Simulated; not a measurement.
# Cr2O2Br2CuCoIr2, r2SCAN: a self-consistent calculation at fixed positions

Program: an electronic-structure code (development build), plane waves with its own PAW datasets. The cell is a stack of two films. It was generated, and needn't be a real material.

## Input

Lengths are in Å, energies in eV and positions fractional. Keys for the starting density, mixing and convergence are left out.

```yaml
crystal:
  lattice:
    - [7.83777, -0.188938, -0.098626]
    - [0.080679, -3.208782, 0.019378]
    - [-0.089058, -0.040979, 6.78409]
  atoms:
    - { symbol: Cr, position: [0.694634, 0.610047, 0.171438], spin: 3.0 }
    - { symbol: Cr, position: [0.48207, 0.114285, 0.476716], spin: 3.0 }
    - { symbol: O, position: [0.566966, 0.164567, 0.15696] }
    - { symbol: O, position: [0.674786, 0.688289, 0.491871] }
    - { symbol: Br, position: [0.951961, 0.140992, 0.173739] }
    - { symbol: Br, position: [0.263146, 0.599603, 0.451416] }
    - { symbol: Cu, position: [0.923313, 0.837879, 0.844183], spin: 1.0 }
    - { symbol: Co, position: [0.469293, 0.426464, 0.831341], spin: 3.0 }
    - { symbol: Ir, position: [0.26992, 0.834221, 0.877035], spin: 1.0 }
    - { symbol: Ir, position: [0.669035, 0.842886, 0.753376], spin: 1.0 }
kpoints:
  mp_grid: { grid: [3, 6, 3], shift: [0.0, 0.0, 0.0] }
magnetization:
  spin_polarized: true
scf:
  occupations: { method: fermi_dirac }
hamiltonian:
  pseudopotentials: { kind: paw }
  xc: r2scan
basis:
  ecutwfc: 500
```

## Result

- Free energy: -49141.5824 eV per cell, -4914.1582 eV per atom (its zero depends on the PAW datasets)
- Energy extrapolated to zero smearing: -49141.4903 eV per cell
- Valence electrons: 124
- k-points at the start of the run: 28
- Spin: collinear
- Total spin moment of the cell: about 3.0 μB

Electrons near each atom are the smooth valence density's integral over a sphere (radii in Å: Cr 1.40, O 0.95, Br 1.40, Cu 1.40, Co 1.39, Ir 1.40). The spheres may overlap, only waves up to 11 Å⁻¹ are summed, and the values aren't ionic charges. The spin moments are the program's own, from other spheres that don't overlap.

| Atom | Electrons | Spin moment, μB |
|---|---|---|
| Cr 1 | 13.75 | 2.36 |
| Cr 2 | 13.63 | 2.57 |
| O 3 | 5.73 | -0.04 |
| O 4 | 5.77 | -0.01 |
| Br 5 | 6.23 | -0.01 |
| Br 6 | 6.29 | -0.07 |
| Cu 7 | 18.96 | -0.01 |
| Co 8 | 17.76 | -1.79 |
| Ir 9 | 16.05 | -0.72 |
| Ir 10 | 16.75 | -0.15 |

Long-wave Fourier components of the smooth valence density, as its integral over the cell times exp(-iG·r), in electrons:

| h k l | d, Å | Re | Im |
|---|---|---|---|
| 1 0 0 | 7.829 | -29.1 | 17.4 |
| 0 0 1 | 6.782 | 17.0 | 29.5 |
| 1 0 -1 | 5.194 | 6.95 | 5.06 |
| 1 0 1 | 5.061 | 16.8 | -1.08 |
| 2 0 0 | 3.914 | 5.90 | 2.02 |
| 2 0 -1 | 3.429 | 12.7 | 2.27 |
| 0 0 2 | 3.391 | -15.8 | 26.8 |
| 2 0 1 | 3.352 | -15.0 | 14.2 |
| 0 1 0 | 3.206 | 7.21 | 24.3 |
| 1 0 -2 | 3.142 | -20.2 | -17.3 |
| 1 0 2 | 3.082 | 13.9 | -15.0 |
| 1 1 0 | 3.019 | -1.06 | 15.1 |
| 1 -1 0 | 2.917 | 21.8 | -14.6 |
| 0 1 1 | 2.913 | -21.4 | 18.4 |

This state isn't known to be the ground state.
